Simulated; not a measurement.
# La3Sn, r2SCAN0: a self-consistent calculation at fixed positions

Program: an electronic-structure code (development build), plane waves with its own PAW datasets. The cell is a known structure type with other elements put in, at an estimated volume. It was generated, and needn't be a real material.

## Input

Lengths are in Å, energies in eV and positions fractional. Keys for the starting density, mixing and convergence are left out.

```yaml
crystal:
  lattice:
    - [5.054245, 0.0, 0.0]
    - [0.0, 5.054245, 0.0]
    - [0.0, 0.0, 5.054245]
  atoms:
    - { symbol: La, position: [0.0, 0.5, 0.5] }
    - { symbol: La, position: [0.5, 0.0, 0.5] }
    - { symbol: La, position: [0.5, 0.5, 0.0] }
    - { symbol: Sn, position: [0.0, 0.0, 0.0] }
kpoints:
  mp_grid: { grid: [2, 2, 2], shift: [0, 0, 0] }
magnetization:
  spin_polarized: false
scf:
  occupations: { method: fermi_dirac }
hamiltonian:
  pseudopotentials: { kind: paw }
  xc: r2scan0
basis:
  ecutwfc: 500
```

## Result

The hybrid ran on the mesh above. Its free energy and density were then corrected to a 4×4×4 mesh, by adding the change that an r2SCAN run showed between the two meshes.

- Free energy: -24834.2413 eV per cell, -6208.5603 eV per atom (its zero depends on the PAW datasets)
- Valence electrons: 47
- k-points at the start of the run: 4
- Spin: not polarised

Electrons near each atom are the smooth valence density's integral over a sphere (radii in Å: La 1.40, Sn 1.40). The spheres may overlap, only waves up to 11 Å⁻¹ are summed, and the values aren't ionic charges.

| Atom | Electrons |
|---|---|
| La 1 | 8.25 |
| La 2 | 8.25 |
| La 3 | 8.25 |
| Sn 4 | 12.29 |

Long-wave Fourier components of the smooth valence density, as its integral over the cell times exp(-iG·r), in electrons:

| h k l | d, Å | Re | Im |
|---|---|---|---|
| 0 0 1 | 5.054 | 4.05 | 0.00 |
| 0 1 0 | 5.054 | 4.05 | 0.00 |
| 1 0 0 | 5.054 | 4.05 | 0.00 |
| 0 1 1 | 3.574 | 4.34 | 0.00 |
| 0 1 -1 | 3.574 | 4.34 | 0.00 |
| 1 0 1 | 3.574 | 4.34 | 0.00 |
| 1 0 -1 | 3.574 | 4.34 | 0.00 |
| 1 1 0 | 3.574 | 4.34 | 0.00 |
| 1 -1 0 | 3.574 | 4.34 | 0.00 |
| 1 1 1 | 2.918 | 19.1 | 0.00 |
| 1 1 -1 | 2.918 | 19.1 | 0.00 |
| 1 -1 1 | 2.918 | 19.1 | 0.00 |
| 1 -1 -1 | 2.918 | 19.1 | 0.00 |
| 0 0 2 | 2.527 | 15.1 | 0.00 |

This state isn't known to be the ground state.
